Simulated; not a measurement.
# PdSbMn, PBE0: a self-consistent calculation at fixed positions

Program: an electronic-structure code (development build), plane waves with its own PAW datasets. The cell is a known structure type with other elements put in, then strained and with its atoms displaced. It was generated, and needn't be a real material.

## Input

Lengths are in Å, energies in eV and positions fractional. Keys for the starting density, mixing and convergence are left out.

```yaml
crystal:
  lattice:
    - [0.065025, 2.964379, 2.955556]
    - [3.013694, 0.036327, 2.984253]
    - [3.007397, 2.98678, 0.042624]
  atoms:
    - { symbol: Pd, position: [0.520432, 0.504994, 0.533066] }
    - { symbol: Sb, position: [0.975103, 0.03317, 0.026584] }
    - { symbol: Mn, position: [0.293614, 0.240999, 0.217627] }
kpoints:
  mp_grid: { grid: [3, 3, 3], shift: [0, 0, 0] }
magnetization:
  spin_polarized: false
scf:
  occupations: { method: fermi_dirac }
hamiltonian:
  pseudopotentials: { kind: paw }
  xc: pbe0
basis:
  ecutwfc: 420
```

## Result

The hybrid ran on the mesh above. Its free energy and density were then corrected to a 5×5×5 mesh, by adding the change that a PBE run showed between the two meshes.

- Free energy: -17358.0165 eV per cell, -5786.0055 eV per atom (its zero depends on the PAW datasets)
- Valence electrons: 48
- k-points at the start of the run: 14
- Spin: not polarised

Electrons near each atom are the smooth valence density's integral over a sphere (radii in Å: Pd 1.40, Sb 1.40, Mn 1.40). The spheres may overlap, only waves up to 11 Å⁻¹ are summed, and the values aren't ionic charges.

| Atom | Electrons |
|---|---|
| Pd 1 | 17.48 |
| Sb 2 | 13.38 |
| Mn 3 | 15.08 |

Long-wave Fourier components of the smooth valence density, as its integral over the cell times exp(-iG·r), in electrons:

| h k l | d, Å | Re | Im |
|---|---|---|---|
| 1 1 1 | 3.474 | -2.26 | 13.8 |
| 0 1 0 | 3.418 | -2.52 | -12.9 |
| 0 0 1 | 3.409 | -0.53 | -9.99 |
| 1 0 0 | 3.375 | -6.07 | -7.57 |
| 0 1 1 | 2.977 | 9.41 | -8.72 |
| 1 0 1 | 2.957 | 9.27 | -3.18 |
| 1 1 0 | 2.948 | 9.96 | -0.04 |
| 1 2 1 | 2.120 | 21.0 | -5.40 |
| 1 1 2 | 2.119 | 20.4 | -5.26 |
| 2 1 1 | 2.092 | 20.5 | -6.34 |
| 0 1 -1 | 2.083 | 21.7 | -0.03 |
| 1 -1 0 | 2.078 | 20.8 | -1.09 |
| 1 0 -1 | 2.070 | 20.4 | -1.00 |
| 1 2 2 | 1.815 | 0.79 | -5.76 |

This state isn't known to be the ground state.
